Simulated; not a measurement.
# K2OsCl6, a composed functional: a self-consistent calculation at fixed positions

Program: an electronic-structure code (development build), plane waves with its own PAW datasets. The cell is strained, with displaced atoms. It was generated, and needn't be a real material.

## Input

Lengths are in Å, energies in eV and positions fractional. Keys for the starting density, mixing and convergence are left out.

```yaml
crystal:
  lattice:
    - [-0.058819, 4.968072, 4.97911]
    - [4.83627, 0.036631, 4.88366]
    - [4.869964, 4.906316, 0.002937]
  atoms:
    - { symbol: K, position: [0.254467, 0.253111, 0.248844] }
    - { symbol: K, position: [0.744227, 0.753414, 0.750721] }
    - { symbol: Os, position: [0.99295, 0.001665, 0.015105] }
    - { symbol: Cl, position: [0.751462, 0.233824, 0.254437] }
    - { symbol: Cl, position: [0.243933, 0.753929, 0.241994] }
    - { symbol: Cl, position: [0.244863, 0.760911, 0.751478] }
    - { symbol: Cl, position: [0.756747, 0.239682, 0.751972] }
    - { symbol: Cl, position: [0.254644, 0.234988, 0.762835] }
    - { symbol: Cl, position: [0.762963, 0.756136, 0.241747] }
kpoints:
  mp_grid: { grid: [3, 3, 3], shift: [0.5, 0.5, 0.0] }
magnetization:
  spin_polarized: false
scf:
  occupations: { method: fermi_dirac, width: 0.0848 }
  lower_state_search: "off"
hamiltonian:
  pseudopotentials: { kind: paw }
  xc: { exchange: { pbe: 0.86, rpw86: 0.14 }, correlation: lyp }
basis:
  ecutwfc: 420
```

## Result

- Free energy: -20973.0148 eV per cell, -2330.3350 eV per atom (its zero depends on the PAW datasets)
- Energy extrapolated to zero smearing: -20972.8996 eV per cell
- Valence electrons: 76
- k-points at the start of the run: 14
- Spin: not polarised

Electrons near each atom are the smooth valence density's integral over a sphere (radii in Å: K 1.40, Os 1.40, Cl 1.28). The spheres may overlap, only waves up to 11 Å⁻¹ are summed, and the values aren't ionic charges.

| Atom | Electrons |
|---|---|
| K 1 | 7.78 |
| K 2 | 7.78 |
| Os 3 | 14.69 |
| Cl 4 | 6.25 |
| Cl 5 | 6.23 |
| Cl 6 | 6.19 |
| Cl 7 | 6.19 |
| Cl 8 | 6.20 |
| Cl 9 | 6.24 |

Long-wave Fourier components of the smooth valence density, as the integral over the cell of the density times exp(-iG·r), in electrons:

| h k l | d, Å | Re | Im |
|---|---|---|---|
| 1 0 0 | 5.753 | 13.9 | 0.52 |
| 1 1 1 | 5.662 | 14.8 | -0.76 |
| 0 0 1 | 5.658 | 14.3 | -1.17 |
| 0 1 0 | 5.606 | 15.5 | -0.08 |
| 1 1 0 | 4.928 | 9.66 | 1.45 |
| 1 0 1 | 4.918 | 9.61 | -1.73 |
| 0 1 1 | 4.882 | 9.56 | -0.47 |
| 2 1 1 | 3.517 | 13.1 | 0.41 |
| 1 0 -1 | 3.501 | 13.0 | 1.39 |
| 1 -1 0 | 3.473 | 13.0 | 0.39 |
| 1 1 2 | 3.456 | 12.8 | -2.61 |
| 0 1 -1 | 3.447 | 13.0 | 0.54 |
| 1 2 1 | 3.436 | 13.0 | -0.77 |
| 2 1 0 | 3.002 | 8.72 | 0.78 |

This state isn't known to be the ground state.
